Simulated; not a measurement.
# BePd, PBE: a self-consistent calculation at fixed positions

Program: an electronic-structure code (development build), plane waves with its own PAW datasets. The cell is strained, with displaced atoms. It was generated, and needn't be a real material.

## Input

Lengths are in Å, energies in eV and positions fractional. Keys for the starting density, mixing and convergence are left out.

```yaml
crystal:
  lattice:
    - [2.933596, 0.010772, -0.039293]
    - [0.010772, 2.778318, 0.011989]
    - [-0.039293, 0.011989, 2.921751]
  atoms:
    - { symbol: Be, position: [0.996115, 0.992033, 0.072288] }
    - { symbol: Pd, position: [0.501943, 0.578721, 0.467857] }
kpoints:
  mp_grid: { grid: [6, 6, 6], shift: [0.5, 0.5, 0.0] }
magnetization:
  spin_polarized: false
scf:
  occupations: { method: fermi_dirac }
hamiltonian:
  pseudopotentials: { kind: paw }
  xc: pbe
basis:
  ecutwfc: 420
```

## Result

- Free energy: -7066.4846 eV per cell, -3533.2423 eV per atom (its zero depends on the PAW datasets)
- Energy extrapolated to zero smearing: -7066.4743 eV per cell
- Valence electrons: 20
- k-points at the start of the run: 108
- Spin: not polarised

Electrons near each atom are the smooth valence density's integral over a sphere (radii in Å: Be 1.31, Pd 1.40). The spheres may overlap, only waves up to 11 Å⁻¹ are summed, and the values aren't ionic charges.

| Atom | Electrons |
|---|---|
| Be 1 | 2.21 |
| Pd 2 | 17.53 |

Long-wave Fourier components of the smooth valence density, as its integral over the cell times exp(-iG·r), in electrons:

| h k l | d, Å | Re | Im |
|---|---|---|---|
| 1 0 0 | 2.933 | -10.9 | 0.15 |
| 0 0 1 | 2.921 | -10.7 | -2.58 |
| 0 1 0 | 2.778 | -9.13 | 5.25 |
| 1 0 -1 | 2.098 | 7.75 | -1.62 |
| 1 0 1 | 2.042 | 7.47 | 1.39 |
| 1 1 0 | 2.025 | 6.58 | -3.62 |
| 0 1 1 | 2.022 | 7.20 | -2.18 |
| 1 -1 0 | 2.009 | 6.59 | 3.42 |
| 0 1 -1 | 2.005 | 5.64 | -4.68 |
| 1 -1 -1 | 1.675 | -5.25 | -1.52 |
| 1 1 -1 | 1.674 | -4.17 | 3.51 |
| 1 1 1 | 1.655 | -5.09 | 1.60 |
| 1 -1 1 | 1.637 | -4.08 | -3.24 |
| 2 0 0 | 1.466 | 3.91 | -0.10 |

This state isn't known to be the ground state.
